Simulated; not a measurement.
# O4Ti2, a composed functional: a self-consistent calculation at fixed positions

Program: an electronic-structure code (development build), plane waves with its own PAW datasets. The cell is a known structure type with other elements put in, at an estimated volume. It was generated, and needn't be a real material.

## Input

Lengths are in Å, energies in eV and positions fractional. Keys for the starting density, mixing and convergence are left out.

```yaml
crystal:
  lattice:
    - [4.530682, 0.0, 0.0]
    - [0.0, 4.530682, 0.0]
    - [0.0, 0.0, 3.118692]
  atoms:
    - { symbol: O, position: [0.307, 0.307, 0.0] }
    - { symbol: O, position: [0.193, 0.807, 0.5] }
    - { symbol: O, position: [0.693, 0.693, 0.0] }
    - { symbol: O, position: [0.807, 0.193, 0.5] }
    - { symbol: Ti, position: [0.0, 0.0, 0.0], spin: 1.0 }
    - { symbol: Ti, position: [0.5, 0.5, 0.5], spin: 1.0 }
kpoints:
  mp_grid: { grid: [2, 2, 4], shift: [0, 0, 0] }
magnetization:
  spin_polarized: true
scf:
  occupations: { method: fermi_dirac }
hamiltonian:
  pseudopotentials: { kind: paw }
  xc:
    exchange: pbe
    correlation: pbe
    exx: { coeff: 0.174, omega: 0.29 }
basis:
  ecutwfc: 420
```

## Result

The hybrid ran on the mesh above. Its free energy and density were then corrected to a 4×4×6 mesh, by adding the change that a PBE run showed between the two meshes.

- Free energy: -7275.9277 eV per cell, -1212.6546 eV per atom (its zero depends on the PAW datasets)
- Valence electrons: 48
- k-points at the start of the run: 9
- Spin: collinear, with every site's spin moment under 0.01 μB

Electrons near each atom are the smooth valence density's integral over a sphere (radii in Å: O 0.95, Ti 1.40). The spheres may overlap, only waves up to 11 Å⁻¹ are summed, and the values aren't ionic charges.

| Atom | Electrons |
|---|---|
| O 1 | 5.78 |
| O 2 | 5.78 |
| O 3 | 5.78 |
| O 4 | 5.78 |
| Ti 5 | 11.64 |
| Ti 6 | 11.64 |

Long-wave Fourier components of the smooth valence density, as its integral over the cell times exp(-iG·r), in electrons:

| h k l | d, Å | Re | Im |
|---|---|---|---|
| 1 1 0 | 3.204 | 17.1 | 0.00 |
| 1 -1 0 | 3.204 | 17.1 | 0.00 |
| 0 1 1 | 2.569 | 6.73 | 0.00 |
| 0 1 -1 | 2.569 | 6.73 | 0.00 |
| 1 0 1 | 2.569 | 6.73 | 0.00 |
| 1 0 -1 | 2.569 | 6.73 | 0.00 |
| 0 2 0 | 2.265 | 0.33 | 0.00 |
| 2 0 0 | 2.265 | 0.33 | 0.00 |
| 1 1 1 | 2.235 | -12.4 | 0.00 |
| 1 1 -1 | 2.235 | -12.4 | 0.00 |
| 1 -1 1 | 2.235 | 12.4 | 0.00 |
| 1 -1 -1 | 2.235 | 12.4 | 0.00 |
| 1 2 0 | 2.026 | 7.61 | 0.00 |
| 1 -2 0 | 2.026 | -7.61 | 0.00 |

This state isn't known to be the ground state.
